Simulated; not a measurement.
# Cl3Be2, RPBE: a self-consistent calculation at fixed positions

Program: an electronic-structure code (development build), plane waves with its own PAW datasets. The cell is a crystal's, with a point defect. It was generated, and needn't be a real material.

## Input

Lengths are in Å, energies in eV and positions fractional. Keys for the starting density, mixing and convergence are left out.

```yaml
crystal:
  lattice:
    - [0.007044, -0.015762, 5.303816]
    - [5.348362, -0.016057, 0.007123]
    - [2.655761, 4.987303, -2.663133]
  atoms:
    - { symbol: Cl, position: [0.101544, 0.094343, 0.227156] }
    - { symbol: Cl, position: [0.382405, 0.277522, 0.798174] }
    - { symbol: Cl, position: [0.596085, 0.690636, 0.199872] }
    - { symbol: Be, position: [0.278071, 0.011083, 0.009873] }
    - { symbol: Be, position: [0.720705, 0.010813, 0.978742] }
kpoints:
  mp_grid: { grid: [4, 4, 4], shift: [0.5, 0.0, 0.0] }
magnetization:
  spin_polarized: false
scf:
  occupations: { method: fermi_dirac }
  lower_state_search: "off"
hamiltonian:
  pseudopotentials: { kind: paw }
  xc: rpbe
basis:
  ecutwfc: 420
```

## Result

- Free energy: -3440.5346 eV per cell, -688.1069 eV per atom (its zero depends on the PAW datasets)
- Energy extrapolated to zero smearing: -3440.4763 eV per cell
- Valence electrons: 25
- k-points at the start of the run: 32
- Spin: not polarised

Electrons near each atom are the smooth valence density's integral over a sphere (radii in Å: Cl 1.28, Be 1.31). The spheres may overlap, only waves up to 11 Å⁻¹ are summed, and the values aren't ionic charges.

| Atom | Electrons |
|---|---|
| Cl 1 | 6.26 |
| Cl 2 | 6.49 |
| Cl 3 | 6.35 |
| Be 4 | 2.80 |
| Be 5 | 2.44 |

Long-wave Fourier components of the smooth valence density, as its integral over the cell times exp(-iG·r), in electrons:

| h k l | d, Å | Re | Im |
|---|---|---|---|
| 0 0 1 | 4.987 | 6.45 | -5.27 |
| 0 1 0 | 4.725 | 3.85 | -3.32 |
| 0 1 1 | 4.702 | 8.60 | -3.85 |
| 1 0 -1 | 4.694 | -5.11 | 3.18 |
| 1 0 0 | 4.671 | -4.28 | -3.66 |
| 1 1 0 | 3.771 | -2.25 | -4.83 |
| 1 -1 -1 | 3.761 | -2.11 | 4.53 |
| 1 1 -1 | 3.020 | 8.63 | 1.55 |
| 1 -1 0 | 3.003 | 8.97 | -0.36 |
| 1 -1 -2 | 3.003 | -10.4 | 1.44 |
| 1 1 1 | 2.996 | -10.3 | -2.84 |
| 0 1 -1 | 2.831 | -3.44 | 1.57 |
| 1 0 -2 | 2.825 | -0.25 | 2.66 |
| 0 1 2 | 2.816 | 2.71 | 1.46 |

This state isn't known to be the ground state.
